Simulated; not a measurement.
# Cs2MoNaF6, a composed functional: a self-consistent calculation at fixed positions

Program: an electronic-structure code (development build), plane waves with its own PAW datasets. The cell is a known structure type with other elements put in, at an estimated volume. It was generated, and needn't be a real material.

## Input

Lengths are in Å, energies in eV and positions fractional. Keys for the starting density, mixing and convergence are left out.

```yaml
crystal:
  lattice:
    - [0.0, 4.387129, 4.387129]
    - [4.387129, 0.0, 4.387129]
    - [4.387129, 4.387129, 0.0]
  atoms:
    - { symbol: Cs, position: [0.25, 0.25, 0.25] }
    - { symbol: Cs, position: [0.75, 0.75, 0.75] }
    - { symbol: Mo, position: [0.0, 0.0, 0.0] }
    - { symbol: Na, position: [0.5, 0.5, 0.5] }
    - { symbol: F, position: [0.765, 0.235, 0.235] }
    - { symbol: F, position: [0.235, 0.765, 0.235] }
    - { symbol: F, position: [0.235, 0.765, 0.765] }
    - { symbol: F, position: [0.765, 0.235, 0.765] }
    - { symbol: F, position: [0.235, 0.235, 0.765] }
    - { symbol: F, position: [0.765, 0.765, 0.235] }
kpoints:
  mp_grid: { grid: [4, 4, 4], shift: [0.0, 0.0, 0.0] }
magnetization:
  spin_polarized: false
scf:
  occupations: { method: gaussian, width: 0.0129 }
  lower_state_search: "off"
hamiltonian:
  pseudopotentials: { kind: paw }
  xc: { exchange: b88, correlation: vwn5 }
basis:
  ecutwfc: 420
```

## Result

- Free energy: -22958.5401 eV per cell, -2295.8540 eV per atom (its zero depends on the PAW datasets)
- Energy extrapolated to zero smearing: -22958.5363 eV per cell
- Valence electrons: 83
- k-points at the start of the run: 8
- Spin: not polarised

Electrons near each atom are the smooth valence density's integral over a sphere (radii in Å: Cs 1.40, Mo 1.40, Na 1.40, F 0.96). The spheres may overlap, only waves up to 11 Å⁻¹ are summed, and the values aren't ionic charges.

| Atom | Electrons |
|---|---|
| Cs 1 | 6.74 |
| Cs 2 | 6.74 |
| Mo 3 | 12.77 |
| Na 4 | 8.36 |
| F 5 | 6.74 |
| F 6 | 6.74 |
| F 7 | 6.74 |
| F 8 | 6.74 |
| F 9 | 6.74 |
| F 10 | 6.74 |

Long-wave Fourier components of the smooth valence density, as its integral over the cell times exp(-iG·r), in electrons:

| h k l | d, Å | Re | Im |
|---|---|---|---|
| 0 0 1 | 5.066 | 6.77 | 0.00 |
| 0 1 0 | 5.066 | 6.77 | 0.00 |
| 1 0 0 | 5.066 | 6.77 | 0.00 |
| 1 1 1 | 5.066 | 6.77 | 0.00 |
| 0 1 1 | 4.387 | 20.2 | 0.00 |
| 1 0 1 | 4.387 | 20.2 | 0.00 |
| 1 1 0 | 4.387 | 20.2 | 0.00 |
| 0 1 -1 | 3.102 | 10.3 | 0.00 |
| 1 0 -1 | 3.102 | 10.3 | 0.00 |
| 1 1 2 | 3.102 | 10.3 | 0.00 |
| 1 -1 0 | 3.102 | 10.3 | 0.00 |
| 1 2 1 | 3.102 | 10.3 | 0.00 |
| 2 1 1 | 3.102 | 10.3 | 0.00 |
| 0 1 2 | 2.646 | -0.52 | 0.00 |

This state isn't known to be the ground state.
